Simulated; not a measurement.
# Nb5O9Ba2, BLYP: a self-consistent calculation at fixed positions

Program: an electronic-structure code (development build), plane waves with its own PAW datasets. The cell is strained, with displaced atoms. It was generated, and needn't be a real material. It carries a charge of +2 e.

## Input

Lengths are in Å, energies in eV and positions fractional. Keys for the starting density, mixing and convergence are left out.

```yaml
crystal:
  lattice:
    - [4.139963, 0.036574, -0.000142]
    - [0.036574, 4.051124, 0.030858]
    - [-0.000418, 0.090496, 12.149238]
  atoms:
    - { symbol: Nb, position: [0.952257, 0.469561, 0.490333] }
    - { symbol: Nb, position: [0.520691, 0.005282, 0.510153] }
    - { symbol: O, position: [0.986333, 0.002844, 0.498639] }
    - { symbol: O, position: [0.4939, 0.464572, 0.155465] }
    - { symbol: O, position: [0.494015, 0.507128, 0.856045] }
    - { symbol: Ba, position: [0.01955, 0.021198, 0.165539] }
    - { symbol: Ba, position: [0.943053, 0.0382, 0.847765] }
    - { symbol: Nb, position: [0.493024, 0.503228, 0.339065] }
    - { symbol: Nb, position: [0.497195, 0.492356, 0.671504] }
    - { symbol: Nb, position: [0.497394, 0.523806, 5.4e-05] }
    - { symbol: O, position: [0.490016, 0.97296, 0.999425] }
    - { symbol: O, position: [0.999246, 0.497522, 0.992238] }
    - { symbol: O, position: [0.492515, 0.015462, 0.295566] }
    - { symbol: O, position: [0.970324, 0.529632, 0.299234] }
    - { symbol: O, position: [0.481298, 0.969135, 0.705434] }
    - { symbol: O, position: [0.988188, 0.510228, 0.695902] }
kpoints:
  mp_grid: { grid: [4, 5, 2], shift: [0.0, 0.0, 0.0] }
magnetization:
  spin_polarized: false
scf:
  occupations: { method: fermi_dirac, width: 0.1164 }
hamiltonian:
  pseudopotentials: { kind: paw }
  xc: blyp
total_charge: 2
basis:
  ecutwfc: 420
```

## Result

- Free energy: -39930.7623 eV per cell, -2495.6726 eV per atom (its zero depends on the PAW datasets)
- Energy extrapolated to zero smearing: -39930.6993 eV per cell
- Valence electrons: 137
- k-points at the start of the run: 22
- Spin: not polarised

Electrons near each atom are the smooth valence density's integral over a sphere (radii in Å: Nb 1.40, O 0.95, Ba 1.40). The spheres may overlap, only waves up to 11 Å⁻¹ are summed, and the values aren't ionic charges.

| Atom | Electrons |
|---|---|
| Nb 1 | 11.80 |
| Nb 2 | 11.71 |
| O 3 | 5.89 |
| O 4 | 5.74 |
| O 5 | 5.86 |
| Ba 6 | 7.44 |
| Ba 7 | 7.45 |
| Nb 8 | 11.50 |
| Nb 9 | 11.49 |
| Nb 10 | 12.57 |
| O 11 | 5.82 |
| O 12 | 5.74 |
| O 13 | 5.67 |
| O 14 | 5.68 |
| O 15 | 5.70 |
| O 16 | 5.66 |

Long-wave Fourier components of the smooth valence density, as the integral over the cell of the density times exp(-iG·r), in electrons:

| h k l | d, Å | Re | Im |
|---|---|---|---|
| 0 0 1 | 12.148 | -8.83 | -0.04 |
| 0 0 2 | 6.074 | 10.4 | 1.84 |
| 1 0 0 | 4.139 | -21.6 | 4.71 |
| 0 1 0 | 4.050 | -20.6 | -1.36 |
| 0 0 3 | 4.049 | 9.34 | 1.75 |
| 1 0 -1 | 3.919 | -4.10 | -2.75 |
| 1 0 1 | 3.918 | -6.58 | -5.32 |
| 0 1 1 | 3.860 | -6.07 | 2.39 |
| 0 1 -1 | 3.825 | -3.80 | 1.88 |
| 1 0 -2 | 3.421 | 6.38 | 1.64 |
| 1 0 2 | 3.420 | 1.72 | 4.49 |
| 0 1 2 | 3.393 | 2.86 | -2.70 |
| 0 1 -2 | 3.347 | 4.07 | 2.24 |
| 0 0 4 | 3.037 | 21.1 | 3.93 |

This state isn't known to be the ground state.
